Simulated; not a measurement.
# NSnZn3, HSE06 with spin-orbit coupling: a self-consistent calculation at fixed positions

Program: an electronic-structure code (development build), plane waves with its own PAW datasets. The cell is a known structure type with other elements put in, then strained and with its atoms displaced. It was generated, and needn't be a real material.

## Input

Lengths are in Å, energies in eV and positions fractional. Keys for the starting density, mixing and convergence are left out.

```yaml
crystal:
  lattice:
    - [4.340289, -0.011676, 0.004516]
    - [-0.011676, 4.328896, 0.004602]
    - [0.004516, 0.004602, 4.322162]
  atoms:
    - { symbol: "N", position: [0.008706, 0.004202, 0.990427] }
    - { symbol: Sn, position: [0.488751, 0.48636, 0.536733] }
    - { symbol: Zn, position: [0.031844, 0.510543, 0.500564] }
    - { symbol: Zn, position: [0.502033, 0.989487, 0.507126] }
    - { symbol: Zn, position: [0.480546, 0.519578, 0.991774] }
kpoints:
  mp_grid: { grid: [3, 3, 3], shift: [0, 0, 0] }
magnetization:
  noncollinear: true
  spin_orbit: true
scf:
  occupations: { method: cold, width: 0.1394 }
hamiltonian:
  pseudopotentials: { kind: paw_fr }
  xc: hse06
basis:
  ecutwfc: 420
```

## Result

The hybrid ran on the mesh above. Its free energy and density were then corrected to a 4×4×4 mesh, by adding the change that a PBE run showed between the two meshes.

- Free energy: -16351.0813 eV per cell, -3270.2163 eV per atom (its zero depends on the PAW datasets)
- Valence electrons: 55
- k-points at the start of the run: 14
- Spin: spinor wavefunctions, with every site's spin moment under 0.01 μB

Electrons near each atom are the smooth valence density's integral over a sphere (radii in Å: N 1.02, Sn 1.40, Zn 1.40). The spheres may overlap, only waves up to 11 Å⁻¹ are summed, and the values aren't ionic charges.

| Atom | Electrons |
|---|---|
| N 1 | 4.28 |
| Sn 2 | 14.01 |
| Zn 3 | 11.86 |
| Zn 4 | 11.73 |
| Zn 5 | 11.92 |

Long-wave Fourier components of the smooth valence density, as its integral over the cell times exp(-iG·r), in electrons:

| h k l | d, Å | Re | Im |
|---|---|---|---|
| 1 0 0 | 4.340 | -16.2 | -4.03 |
| 0 1 0 | 4.329 | -16.0 | 1.48 |
| 0 0 1 | 4.322 | -15.8 | 3.67 |
| 1 -1 0 | 3.073 | 3.22 | 3.69 |
| 1 0 1 | 3.066 | 3.54 | -1.55 |
| 0 1 1 | 3.062 | 3.24 | -1.31 |
| 1 0 -1 | 3.059 | 3.12 | 3.50 |
| 1 1 0 | 3.057 | 3.55 | 2.83 |
| 0 1 -1 | 3.055 | 3.07 | 2.34 |
| 1 -1 -1 | 2.505 | 18.5 | -1.58 |
| 1 -1 1 | 2.505 | 18.2 | 1.98 |
| 1 1 1 | 2.499 | 18.2 | -1.11 |
| 1 1 -1 | 2.492 | 18.6 | -4.64 |
| 2 0 0 | 2.170 | 27.6 | -0.58 |

A later search on this cell and these settings reached a state 127 meV per atom lower, so the state above isn't the ground state.
